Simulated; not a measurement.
# MnBi2Te4, PBE: a self-consistent calculation at fixed positions

Program: an electronic-structure code (development build), plane waves with its own PAW datasets. The cell matches entry 7210230 of the Crystallography Open Database, at 1.045 times its volume per atom.

## Input

Lengths are in Å, energies in eV and positions fractional. Keys for the starting density, mixing and convergence are left out.

```yaml
crystal:
  lattice:
    - [2.199023, 3.808816, 0.0]
    - [-2.199023, 3.808816, 0.0]
    - [0.0, -2.53921, 13.839247]
  atoms:
    - { symbol: Mn, position: [0.0, 0.0, 0.0] }
    - { symbol: Bi, position: [0.4249, 0.4249, 0.2747] }
    - { symbol: Bi, position: [0.5751, 0.5751, 0.7253] }
    - { symbol: Te, position: [0.1333, 0.1333, 0.3999] }
    - { symbol: Te, position: [0.8667, 0.8667, 0.6001] }
    - { symbol: Te, position: [0.2944, 0.2944, 0.8832] }
    - { symbol: Te, position: [0.7056, 0.7056, 0.1168] }
kpoints:
  mp_grid: { grid: [5, 5, 2], shift: [0.0, 0.0, 0.5] }
magnetization:
  spin_polarized: false
scf:
  occupations: { method: fermi_dirac }
  lower_state_search: "off"
hamiltonian:
  pseudopotentials: { kind: paw }
  xc: pbe
basis:
  ecutwfc: 420
```

## Result

- Free energy: -56610.4538 eV per cell, -8087.2077 eV per atom (its zero depends on the PAW datasets)
- Energy extrapolated to zero smearing: -56610.2690 eV per cell
- Valence electrons: 109
- k-points at the start of the run: 15
- Spin: not polarised

Electrons near each atom are the smooth valence density's integral over a sphere (radii in Å: Mn 1.40, Bi 1.40, Te 1.40). The spheres may overlap, only waves up to 11 Å⁻¹ are summed, and the values aren't ionic charges.

| Atom | Electrons |
|---|---|
| Mn 1 | 13.89 |
| Bi 2 | 12.66 |
| Bi 3 | 12.66 |
| Te 4 | 14.03 |
| Te 5 | 14.03 |
| Te 6 | 14.01 |
| Te 7 | 14.01 |

Long-wave Fourier components of the smooth valence density, as its integral over the cell times exp(-iG·r), in electrons:

| h k l | d, Å | Re | Im |
|---|---|---|---|
| 0 0 1 | 13.839 | 8.21 | 0.00 |
| 0 0 2 | 6.920 | 0.91 | 0.00 |
| 0 0 3 | 4.613 | 15.5 | 0.00 |
| 0 1 0 | 3.793 | 3.29 | 0.00 |
| 1 0 0 | 3.793 | 3.29 | 0.00 |
| 1 1 -1 | 3.793 | 3.29 | 0.00 |
| 0 1 -1 | 3.746 | 1.77 | 0.00 |
| 1 0 -1 | 3.746 | 1.77 | 0.00 |
| 1 1 0 | 3.746 | 1.77 | 0.00 |
| 0 1 1 | 3.576 | -5.96 | 0.00 |
| 1 0 1 | 3.576 | -5.96 | 0.00 |
| 1 1 -2 | 3.576 | -5.96 | 0.00 |
| 0 1 -2 | 3.462 | -7.29 | 0.00 |
| 1 0 -2 | 3.462 | -7.29 | 0.00 |

This state isn't known to be the ground state.
